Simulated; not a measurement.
# F6KYRb2, r2SCAN: a self-consistent calculation at fixed positions

Program: an electronic-structure code (development build), plane waves with its own PAW datasets. The cell is a known structure type with other elements put in, then strained and with its atoms displaced. It was generated, and needn't be a real material.

## Input

Lengths are in Å, energies in eV and positions fractional. Keys for the starting density, mixing and convergence are left out.

```yaml
crystal:
  lattice:
    - [0.093497, 4.58714, 4.68848]
    - [4.542501, 0.00141, 4.780568]
    - [4.567869, 4.704595, -0.023958]
  atoms:
    - { symbol: F, position: [0.774468, 0.231115, 0.219826] }
    - { symbol: F, position: [0.22932, 0.759408, 0.234604] }
    - { symbol: F, position: [0.220836, 0.774143, 0.786001] }
    - { symbol: F, position: [0.772656, 0.215495, 0.786786] }
    - { symbol: F, position: [0.222547, 0.220528, 0.779583] }
    - { symbol: F, position: [0.773848, 0.769068, 0.22163] }
    - { symbol: K, position: [0.497416, 0.507511, 0.496461] }
    - { symbol: "Y", position: [0.999498, 0.00225, 0.000334] }
    - { symbol: Rb, position: [0.257666, 0.252111, 0.243626] }
    - { symbol: Rb, position: [0.755958, 0.76785, 0.74682] }
kpoints:
  mp_grid: { grid: [4, 4, 4], shift: [0.0, 0.0, 0.0] }
magnetization:
  spin_polarized: false
scf:
  occupations: { method: fermi_dirac }
  lower_state_search: "off"
hamiltonian:
  pseudopotentials: { kind: paw }
  xc: r2scan
basis:
  ecutwfc: 500
```

## Result

- Free energy: -16834.2876 eV per cell, -1683.4288 eV per atom (its zero depends on the PAW datasets)
- Energy extrapolated to zero smearing: -16834.2876 eV per cell
- Valence electrons: 80
- k-points at the start of the run: 36
- Spin: not polarised

Electrons near each atom are the smooth valence density's integral over a sphere (radii in Å: F 0.96, K 1.40, Y 1.40, Rb 1.40). The spheres may overlap, only waves up to 11 Å⁻¹ are summed, and the values aren't ionic charges.

| Atom | Electrons |
|---|---|
| F 1 | 6.78 |
| F 2 | 6.75 |
| F 3 | 6.79 |
| F 4 | 6.77 |
| F 5 | 6.75 |
| F 6 | 6.74 |
| K 7 | 7.91 |
| Y 8 | 9.49 |
| Rb 9 | 7.43 |
| Rb 10 | 7.43 |

Long-wave Fourier components of the smooth valence density, as its integral over the cell times exp(-iG·r), in electrons:

| h k l | d, Å | Re | Im |
|---|---|---|---|
| 0 0 1 | 5.410 | 8.47 | -0.41 |
| 1 1 1 | 5.377 | 6.46 | 0.04 |
| 0 1 0 | 5.367 | 7.27 | 0.39 |
| 1 0 0 | 5.230 | 7.02 | -0.04 |
| 1 1 0 | 4.745 | 15.8 | 1.42 |
| 1 0 1 | 4.643 | 15.6 | 1.39 |
| 0 1 1 | 4.507 | 15.7 | 1.07 |
| 0 1 -1 | 3.361 | 10.5 | -3.37 |
| 1 2 1 | 3.293 | 9.82 | -1.17 |
| 2 1 1 | 3.278 | 9.84 | -1.75 |
| 1 1 2 | 3.277 | 10.3 | 1.08 |
| 1 0 -1 | 3.243 | 10.2 | -0.47 |
| 1 -1 0 | 3.192 | 9.49 | 0.97 |
| 1 2 0 | 2.867 | -2.81 | 0.20 |

This state isn't known to be the ground state.
